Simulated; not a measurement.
# Pt3CeBe2, r2SCAN: a self-consistent calculation at fixed positions

Program: an electronic-structure code (development build), plane waves with its own PAW datasets. The cell is a known structure type with other elements put in, then strained and with its atoms displaced. It was generated, and needn't be a real material.

## Input

Lengths are in Å, energies in eV and positions fractional. Keys for the starting density, mixing and convergence are left out.

```yaml
crystal:
  lattice:
    - [5.495313, 0.017777, -0.040722]
    - [-2.732261, 4.682184, 0.029008]
    - [-0.028814, 0.007065, 3.841733]
  atoms:
    - { symbol: Pt, position: [0.503414, 0.016118, 0.459348] }
    - { symbol: Pt, position: [0.495333, 0.490672, 0.486362] }
    - { symbol: Pt, position: [0.996949, 0.494098, 0.502597] }
    - { symbol: Ce, position: [0.014289, 0.014981, 0.959961], spin: 1.0 }
    - { symbol: Be, position: [0.321773, 0.693025, 0.944958] }
    - { symbol: Be, position: [0.666242, 0.342716, 0.02383] }
kpoints:
  mp_grid: { grid: [4, 4, 5], shift: [0.5, 0.5, 0.0] }
magnetization:
  spin_polarized: true
scf:
  occupations: { method: fermi_dirac, width: 0.0429 }
hamiltonian:
  pseudopotentials: { kind: paw }
  xc: r2scan
basis:
  ecutwfc: 500
```

## Result

- Free energy: -44391.9939 eV per cell, -7398.6656 eV per atom (its zero depends on the PAW datasets)
- Energy extrapolated to zero smearing: -44391.9874 eV per cell
- Valence electrons: 70
- k-points at the start of the run: 40
- Spin: collinear
- Total spin moment of the cell: about 1.0 μB

Electrons near each atom are the smooth valence density's integral over a sphere (radii in Å: Pt 1.40, Ce 1.40, Be 1.31). The spheres may overlap, only waves up to 11 Å⁻¹ are summed, and the values aren't ionic charges. The spin moments are the program's own, from other spheres that don't overlap.

| Atom | Electrons | Spin moment, μB |
|---|---|---|
| Pt 1 | 17.19 | -0.01 |
| Pt 2 | 17.12 | -0.01 |
| Pt 3 | 17.15 | -0.01 |
| Ce 4 | 9.24 | 0.93 |
| Be 5 | 2.04 | 0.00 |
| Be 6 | 2.18 | 0.00 |

Long-wave Fourier components of the smooth valence density, as its integral over the cell times exp(-iG·r), in electrons:

| h k l | d, Å | Re | Im |
|---|---|---|---|
| 1 0 0 | 4.755 | -7.95 | -0.60 |
| 1 -1 0 | 4.728 | -8.11 | -1.51 |
| 0 1 0 | 4.691 | -7.94 | -3.48 |
| 0 0 1 | 3.841 | -30.8 | -2.43 |
| 1 0 -1 | 3.004 | 14.0 | -5.50 |
| 1 -1 -1 | 3.003 | 14.8 | -1.82 |
| 0 1 1 | 2.978 | 14.5 | 0.80 |
| 1 0 1 | 2.972 | 14.6 | 4.46 |
| 0 1 -1 | 2.967 | 15.4 | 2.59 |
| 1 -1 1 | 2.960 | 13.6 | 3.49 |
| 2 -1 0 | 2.747 | -5.47 | 0.42 |
| 1 1 0 | 2.726 | -5.42 | 0.77 |
| 1 -2 0 | 2.710 | -5.27 | -0.85 |
| 2 0 0 | 2.377 | 27.4 | -0.09 |

This state isn't known to be the ground state. An open f shell has many self-consistent states, and a run often ends in a higher one.
